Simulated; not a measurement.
# Ga3Y4Al2, r2SCAN: a self-consistent calculation at fixed positions

Program: an electronic-structure code (development build), plane waves with its own PAW datasets. The cell is a crystal's, with a point defect. It was generated, and needn't be a real material.

## Input

Lengths are in Å, energies in eV and positions fractional. Keys for the starting density, mixing and convergence are left out.

```yaml
crystal:
  lattice:
    - [-4.36348, 2.888624, 6.12735]
    - [4.394134, -2.833975, 2.038453]
    - [4.440056, 2.93051, 2.077234]
  atoms:
    - { symbol: Ga, position: [0.261026, 0.93403, 0.359562] }
    - { symbol: Ga, position: [0.240681, 0.511535, 0.734275] }
    - { symbol: Ga, position: [0.712656, 0.009888, 0.767476] }
    - { symbol: "Y", position: [0.375525, 0.165448, 0.69206] }
    - { symbol: "Y", position: [0.907024, 0.646258, 0.680272] }
    - { symbol: "Y", position: [0.106932, 0.464851, 0.196803] }
    - { symbol: "Y", position: [0.62036, 0.904654, 0.261588] }
    - { symbol: Al, position: [0.999876, 0.988521, 0.05517] }
    - { symbol: Al, position: [0.465306, 0.512087, 0.988841] }
kpoints:
  mp_grid: { grid: [3, 4, 4], shift: [0.5, 0.0, 0.0] }
magnetization:
  spin_polarized: false
scf:
  occupations: { method: fermi_dirac }
  lower_state_search: "off"
hamiltonian:
  pseudopotentials: { kind: paw }
  xc: r2scan
basis:
  ecutwfc: 500
```

## Result

- Free energy: -27892.8184 eV per cell, -3099.2020 eV per atom (its zero depends on the PAW datasets)
- Energy extrapolated to zero smearing: -27892.7009 eV per cell
- Valence electrons: 89
- k-points at the start of the run: 26
- Spin: not polarised

Electrons near each atom are the smooth valence density's integral over a sphere (radii in Å: Ga 1.40, Y 1.40, Al 1.40). The spheres may overlap, only waves up to 11 Å⁻¹ are summed, and the values aren't ionic charges.

| Atom | Electrons |
|---|---|
| Ga 1 | 12.36 |
| Ga 2 | 12.66 |
| Ga 3 | 12.18 |
| Y 4 | 8.96 |
| Y 5 | 8.87 |
| Y 6 | 8.94 |
| Y 7 | 8.91 |
| Al 8 | 2.10 |
| Al 9 | 2.18 |

Long-wave Fourier components of the smooth valence density, as its integral over the cell times exp(-iG·r), in electrons:

| h k l | d, Å | Re | Im |
|---|---|---|---|
| 1 0 0 | 7.389 | -1.18 | -13.8 |
| 0 0 1 | 4.860 | -7.84 | 12.4 |
| 1 -1 0 | 4.790 | -11.8 | 10.6 |
| 0 1 1 | 4.787 | 0.24 | -12.2 |
| 1 0 1 | 4.596 | -4.50 | 5.68 |
| 0 1 0 | 4.513 | 8.23 | 6.87 |
| 1 -1 -1 | 4.409 | 6.12 | 7.45 |
| 1 1 1 | 3.715 | -24.3 | 1.76 |
| 2 0 0 | 3.695 | -22.9 | -4.27 |
| 1 0 -1 | 3.676 | 7.19 | 7.90 |
| 2 -1 0 | 3.659 | -12.8 | 0.10 |
| 2 0 1 | 3.353 | -7.96 | -17.3 |
| 1 1 0 | 3.311 | -18.7 | 17.2 |
| 2 -1 -1 | 3.229 | -5.09 | -8.79 |

This state isn't known to be the ground state.
